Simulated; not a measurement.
# Os4Te8, PBE: a self-consistent calculation at fixed positions

Program: an electronic-structure code (development build), plane waves with its own PAW datasets. The cell is a known structure type with other elements put in, at an estimated volume. It was generated, and needn't be a real material.

## Input

Lengths are in Å, energies in eV and positions fractional. Keys for the starting density, mixing and convergence are left out.

```yaml
crystal:
  lattice:
    - [6.57774, 0.0, 0.0]
    - [0.0, 6.57774, 0.0]
    - [0.0, 0.0, 6.57774]
  atoms:
    - { symbol: Os, position: [0.0, 0.0, 0.0] }
    - { symbol: Os, position: [0.5, 0.0, 0.5] }
    - { symbol: Os, position: [0.5, 0.5, 0.0] }
    - { symbol: Os, position: [0.0, 0.5, 0.5] }
    - { symbol: Te, position: [0.3672, 0.3672, 0.3672] }
    - { symbol: Te, position: [0.1328, 0.6328, 0.8672] }
    - { symbol: Te, position: [0.8672, 0.1328, 0.6328] }
    - { symbol: Te, position: [0.6328, 0.8672, 0.1328] }
    - { symbol: Te, position: [0.6328, 0.6328, 0.6328] }
    - { symbol: Te, position: [0.8672, 0.3672, 0.1328] }
    - { symbol: Te, position: [0.1328, 0.8672, 0.3672] }
    - { symbol: Te, position: [0.3672, 0.1328, 0.8672] }
kpoints:
  mp_grid: { grid: [3, 3, 3], shift: [0.5, 0.5, 0.5] }
magnetization:
  spin_polarized: false
scf:
  occupations: { method: fermi_dirac }
  lower_state_search: "off"
hamiltonian:
  pseudopotentials: { kind: paw }
  xc: pbe
basis:
  ecutwfc: 420
```

## Result

- Free energy: -101378.0876 eV per cell, -8448.1740 eV per atom (its zero depends on the PAW datasets)
- Energy extrapolated to zero smearing: -101378.0566 eV per cell
- Valence electrons: 192
- k-points at the start of the run: 4
- Spin: not polarised

Electrons near each atom are the smooth valence density's integral over a sphere (radii in Å: Os 1.40, Te 1.40). The spheres may overlap, only waves up to 11 Å⁻¹ are summed, and the values aren't ionic charges.

| Atom | Electrons |
|---|---|
| Os 1 | 14.83 |
| Os 2 | 14.83 |
| Os 3 | 14.83 |
| Os 4 | 14.83 |
| Te 5 | 14.13 |
| Te 6 | 14.13 |
| Te 7 | 14.13 |
| Te 8 | 14.13 |
| Te 9 | 14.13 |
| Te 10 | 14.13 |
| Te 11 | 14.13 |
| Te 12 | 14.13 |

Long-wave Fourier components of the smooth valence density, as its integral over the cell times exp(-iG·r), in electrons:

| h k l | d, Å | Re | Im |
|---|---|---|---|
| 1 1 1 | 3.798 | 17.5 | 0.00 |
| 1 1 -1 | 3.798 | 17.5 | 0.00 |
| 1 -1 1 | 3.798 | 17.5 | 0.00 |
| 1 -1 -1 | 3.798 | 17.5 | 0.00 |
| 0 0 2 | 3.289 | 32.0 | 0.00 |
| 0 2 0 | 3.289 | 32.0 | 0.00 |
| 2 0 0 | 3.289 | 32.0 | 0.00 |
| 0 2 1 | 2.942 | 54.0 | 0.00 |
| 0 2 -1 | 2.942 | -54.0 | 0.00 |
| 1 0 2 | 2.942 | 54.0 | 0.00 |
| 1 0 -2 | 2.942 | -54.0 | 0.00 |
| 2 1 0 | 2.942 | 54.0 | 0.00 |
| 2 -1 0 | 2.942 | -54.0 | 0.00 |
| 1 1 2 | 2.685 | -33.4 | 0.00 |

This state isn't known to be the ground state.
